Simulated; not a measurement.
# TaF3, PBEsol: a self-consistent calculation at fixed positions

Program: an electronic-structure code (development build), plane waves with its own PAW datasets. The cell matches entry 2311073 of the Crystallography Open Database, at 1.013 times its volume per atom.

## Input

Lengths are in Å, energies in eV and positions fractional. Keys for the starting density, mixing and convergence are left out.

```yaml
crystal:
  lattice:
    - [3.918374, 0.0, 0.0]
    - [0.0, 3.918374, 0.0]
    - [0.0, 0.0, 3.918374]
  atoms:
    - { symbol: Ta, position: [0.0, 0.0, 0.0] }
    - { symbol: F, position: [0.5, 0.0, 0.0] }
    - { symbol: F, position: [0.0, 0.5, 0.0] }
    - { symbol: F, position: [0.0, 0.0, 0.5] }
kpoints:
  mp_grid: { grid: [5, 5, 5], shift: [0.5, 0.5, 0.5] }
magnetization:
  spin_polarized: false
scf:
  occupations: { method: cold, width: 0.1493 }
  lower_state_search: "off"
hamiltonian:
  pseudopotentials: { kind: paw }
  xc: pbesol
basis:
  ecutwfc: 420
```

## Result

- Free energy: -12208.4505 eV per cell, -3052.1126 eV per atom (its zero depends on the PAW datasets)
- Energy extrapolated to zero smearing: -12208.4363 eV per cell
- Valence electrons: 34
- k-points at the start of the run: 10
- Spin: not polarised

Electrons near each atom are the smooth valence density's integral over a sphere (radii in Å: Ta 1.40, F 0.96). The spheres may overlap, only waves up to 11 Å⁻¹ are summed, and the values aren't ionic charges.

| Atom | Electrons |
|---|---|
| Ta 1 | 12.19 |
| F 2 | 6.82 |
| F 3 | 6.82 |
| F 4 | 6.82 |

Long-wave Fourier components of the smooth valence density, as its integral over the cell times exp(-iG·r), in electrons:

| h k l | d, Å | Re | Im |
|---|---|---|---|
| 0 0 1 | 3.918 | 14.5 | 0.00 |
| 0 1 0 | 3.918 | 14.5 | 0.00 |
| 1 0 0 | 3.918 | 14.5 | 0.00 |
| 0 1 1 | 2.771 | 0.82 | 0.00 |
| 0 1 -1 | 2.771 | 0.82 | 0.00 |
| 1 0 1 | 2.771 | 0.82 | 0.00 |
| 1 0 -1 | 2.771 | 0.82 | 0.00 |
| 1 1 0 | 2.771 | 0.82 | 0.00 |
| 1 -1 0 | 2.771 | 0.82 | 0.00 |
| 1 1 1 | 2.262 | -8.93 | 0.00 |
| 1 1 -1 | 2.262 | -8.93 | 0.00 |
| 1 -1 1 | 2.262 | -8.93 | 0.00 |
| 1 -1 -1 | 2.262 | -8.93 | 0.00 |
| 0 0 2 | 1.959 | 15.1 | 0.00 |

This state isn't known to be the ground state.
